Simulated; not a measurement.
# NaF6Br, a composed functional: a self-consistent calculation at fixed positions

Program: an electronic-structure code (development build), plane waves with its own PAW datasets. The cell is a known structure type with other elements put in, then strained and with its atoms displaced. It was generated, and needn't be a real material.

## Input

Lengths are in Å, energies in eV and positions fractional. Keys for the starting density, mixing and convergence are left out.

```yaml
crystal:
  lattice:
    - [0.032736, 4.059664, 3.980378]
    - [3.842779, 0.084237, 3.928876]
    - [3.799728, 3.965112, 0.127288]
  atoms:
    - { symbol: Na, position: [0.506907, 0.500716, 0.50444] }
    - { symbol: F, position: [0.788028, 0.194066, 0.204124] }
    - { symbol: F, position: [0.204105, 0.788683, 0.209055] }
    - { symbol: F, position: [0.204808, 0.803863, 0.79019] }
    - { symbol: F, position: [0.797265, 0.204195, 0.802126] }
    - { symbol: F, position: [0.19659, 0.210031, 0.80255] }
    - { symbol: F, position: [0.797269, 0.799475, 0.208507] }
    - { symbol: Br, position: [0.002215, 0.001437, 0.007553] }
kpoints:
  mp_grid: { grid: [2, 2, 3], shift: [0, 0, 0] }
magnetization:
  spin_polarized: false
scf:
  occupations: { method: fermi_dirac }
hamiltonian:
  pseudopotentials: { kind: paw }
  xc:
    exchange: pbe
    correlation: pbe
    exx: { coeff: 0.238, omega: 0.28 }
basis:
  ecutwfc: 420
```

## Result

The hybrid ran on the mesh above. Its free energy and density were then corrected to a 4×4×4 mesh, by adding the change that a PBE run showed between the two meshes.

- Free energy: -9103.0074 eV per cell, -1137.8759 eV per atom (its zero depends on the PAW datasets)
- Valence electrons: 58
- k-points at the start of the run: 8
- Spin: not polarised

Electrons near each atom are the smooth valence density's integral over a sphere (radii in Å: Na 1.40, F 0.96, Br 1.40). The spheres may overlap, only waves up to 11 Å⁻¹ are summed, and the values aren't ionic charges.

| Atom | Electrons |
|---|---|
| Na 1 | 8.35 |
| F 2 | 7.11 |
| F 3 | 6.99 |
| F 4 | 7.03 |
| F 5 | 6.97 |
| F 6 | 7.02 |
| F 7 | 7.01 |
| Br 8 | 14.32 |

Long-wave Fourier components of the smooth valence density, as its integral over the cell times exp(-iG·r), in electrons:

| h k l | d, Å | Re | Im |
|---|---|---|---|
| 1 1 1 | 4.580 | 8.68 | 0.37 |
| 1 0 0 | 4.527 | 7.35 | 0.34 |
| 0 1 0 | 4.454 | 7.52 | 0.08 |
| 0 0 1 | 4.387 | 7.05 | -0.08 |
| 1 0 1 | 3.967 | 25.1 | -0.02 |
| 1 1 0 | 3.887 | 25.0 | 0.25 |
| 0 1 1 | 3.804 | 24.9 | -1.57 |
| 2 1 1 | 2.842 | 1.75 | 0.18 |
| 1 -1 0 | 2.750 | 1.38 | 0.31 |
| 1 2 1 | 2.746 | 2.12 | -0.35 |
| 1 1 2 | 2.741 | 1.76 | -1.81 |
| 0 1 -1 | 2.716 | 1.17 | -0.44 |
| 1 0 -1 | 2.692 | 1.25 | -0.25 |
| 2 1 2 | 2.411 | -5.62 | 1.23 |

This state isn't known to be the ground state.
